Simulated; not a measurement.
# ONa2, PBE: a self-consistent calculation at fixed positions

Program: an electronic-structure code (development build), plane waves with its own PAW datasets. The cell matches entry 1010876 of the Crystallography Open Database, at 0.976 times its volume per atom.

## Input

Lengths are in Å, energies in eV and positions fractional. Keys for the starting density, mixing and convergence are left out.

```yaml
crystal:
  lattice:
    - [0.0, 2.75212, 2.75212]
    - [2.75212, 0.0, 2.75212]
    - [2.75212, 2.75212, 0.0]
  atoms:
    - { symbol: O, position: [0.0, 0.0, 0.0] }
    - { symbol: Na, position: [0.25, 0.25, 0.25] }
    - { symbol: Na, position: [0.75, 0.75, 0.75] }
kpoints:
  mp_grid: { grid: [6, 6, 6], shift: [0.0, 0.0, 0.0] }
magnetization:
  spin_polarized: false
scf:
  occupations: { method: fermi_dirac }
  lower_state_search: "off"
hamiltonian:
  pseudopotentials: { kind: paw }
  xc: pbe
basis:
  ecutwfc: 420
```

## Result

- Free energy: -3541.3836 eV per cell, -1180.4612 eV per atom (its zero depends on the PAW datasets)
- Energy extrapolated to zero smearing: -3541.3836 eV per cell
- Valence electrons: 24
- k-points at the start of the run: 16
- Spin: not polarised

Electrons near each atom are the smooth valence density's integral over a sphere (radii in Å: O 0.95, Na 1.40). The spheres may overlap, only waves up to 11 Å⁻¹ are summed, and the values aren't ionic charges.

| Atom | Electrons |
|---|---|
| O 1 | 5.60 |
| Na 2 | 8.49 |
| Na 3 | 8.49 |

Long-wave Fourier components of the smooth valence density, as its integral over the cell times exp(-iG·r), in electrons:

| h k l | d, Å | Re | Im |
|---|---|---|---|
| 0 0 1 | 3.178 | 4.86 | 0.00 |
| 0 1 0 | 3.178 | 4.86 | 0.00 |
| 1 0 0 | 3.178 | 4.86 | 0.00 |
| 1 1 1 | 3.178 | 4.86 | 0.00 |
| 0 1 1 | 2.752 | -8.57 | 0.00 |
| 1 0 1 | 2.752 | -8.57 | 0.00 |
| 1 1 0 | 2.752 | -8.57 | 0.00 |
| 0 1 -1 | 1.946 | 13.3 | 0.00 |
| 1 0 -1 | 1.946 | 13.3 | 0.00 |
| 1 1 2 | 1.946 | 13.3 | 0.00 |
| 1 2 1 | 1.946 | 13.3 | 0.00 |
| 1 -1 0 | 1.946 | 13.3 | 0.00 |
| 2 1 1 | 1.946 | 13.3 | 0.00 |
| 0 1 2 | 1.660 | 2.12 | 0.00 |

This state isn't known to be the ground state.
